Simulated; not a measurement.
# Ru2Al2, PBE with spin-orbit coupling: a self-consistent calculation at fixed positions

Program: an electronic-structure code (development build), plane waves with its own PAW datasets. The cell is strained, with displaced atoms. It was generated, and needn't be a real material.

## Input

Lengths are in Å, energies in eV and positions fractional. Keys for the starting density, mixing and convergence are left out.

```yaml
crystal:
  lattice:
    - [5.932481, 0.001966, 0.006213]
    - [0.000983, 2.916945, 0.021472]
    - [0.003106, 0.021472, 2.942336]
  atoms:
    - { symbol: Ru, position: [0.247486, 0.504243, 0.493049] }
    - { symbol: Ru, position: [0.737106, 0.486375, 0.453719] }
    - { symbol: Al, position: [0.964077, 0.038641, 0.027924] }
    - { symbol: Al, position: [0.467582, 0.993423, 0.025208] }
kpoints:
  mp_grid: { grid: [3, 6, 6], shift: [0.0, 0.5, 0.5] }
magnetization:
  noncollinear: true
  spin_orbit: true
scf:
  occupations: { method: gaussian, width: 0.0586 }
hamiltonian:
  pseudopotentials: { kind: paw_fr }
  xc: pbe
basis:
  ecutwfc: 420
```

## Result

- Free energy: -12837.2940 eV per cell, -3209.3235 eV per atom (its zero depends on the PAW datasets)
- Energy extrapolated to zero smearing: -12837.2920 eV per cell
- Valence electrons: 38
- k-points at the start of the run: 54
- Spin: spinor wavefunctions, with every site's spin moment under 0.01 μB

Electrons near each atom are the smooth valence density's integral over a sphere (radii in Å: Ru 1.40, Al 1.40). The spheres may overlap, only waves up to 11 Å⁻¹ are summed, and the values aren't ionic charges.

| Atom | Electrons |
|---|---|
| Ru 1 | 15.54 |
| Ru 2 | 15.59 |
| Al 3 | 2.93 |
| Al 4 | 3.00 |

Long-wave Fourier components of the smooth valence density, as its integral over the cell times exp(-iG·r), in electrons:

| h k l | d, Å | Re | Im |
|---|---|---|---|
| 1 0 0 | 5.933 | -0.92 | 0.00 |
| 2 0 0 | 2.966 | -18.1 | -1.31 |
| 0 0 1 | 2.942 | -17.7 | -3.41 |
| 0 1 0 | 2.917 | -17.9 | -0.69 |
| 1 0 1 | 2.638 | 2.61 | 0.57 |
| 1 0 -1 | 2.634 | -1.57 | 0.20 |
| 1 1 0 | 2.618 | 1.51 | 0.02 |
| 1 -1 0 | 2.617 | -0.45 | 0.09 |
| 2 0 1 | 2.091 | 11.5 | 3.12 |
| 0 1 1 | 2.087 | 11.7 | 2.40 |
| 2 0 -1 | 2.087 | 12.0 | -0.94 |
| 2 1 0 | 2.080 | 11.9 | 1.48 |
| 2 -1 0 | 2.079 | 12.0 | 0.74 |
| 0 1 -1 | 2.056 | 11.7 | -1.66 |

This state isn't known to be the ground state.
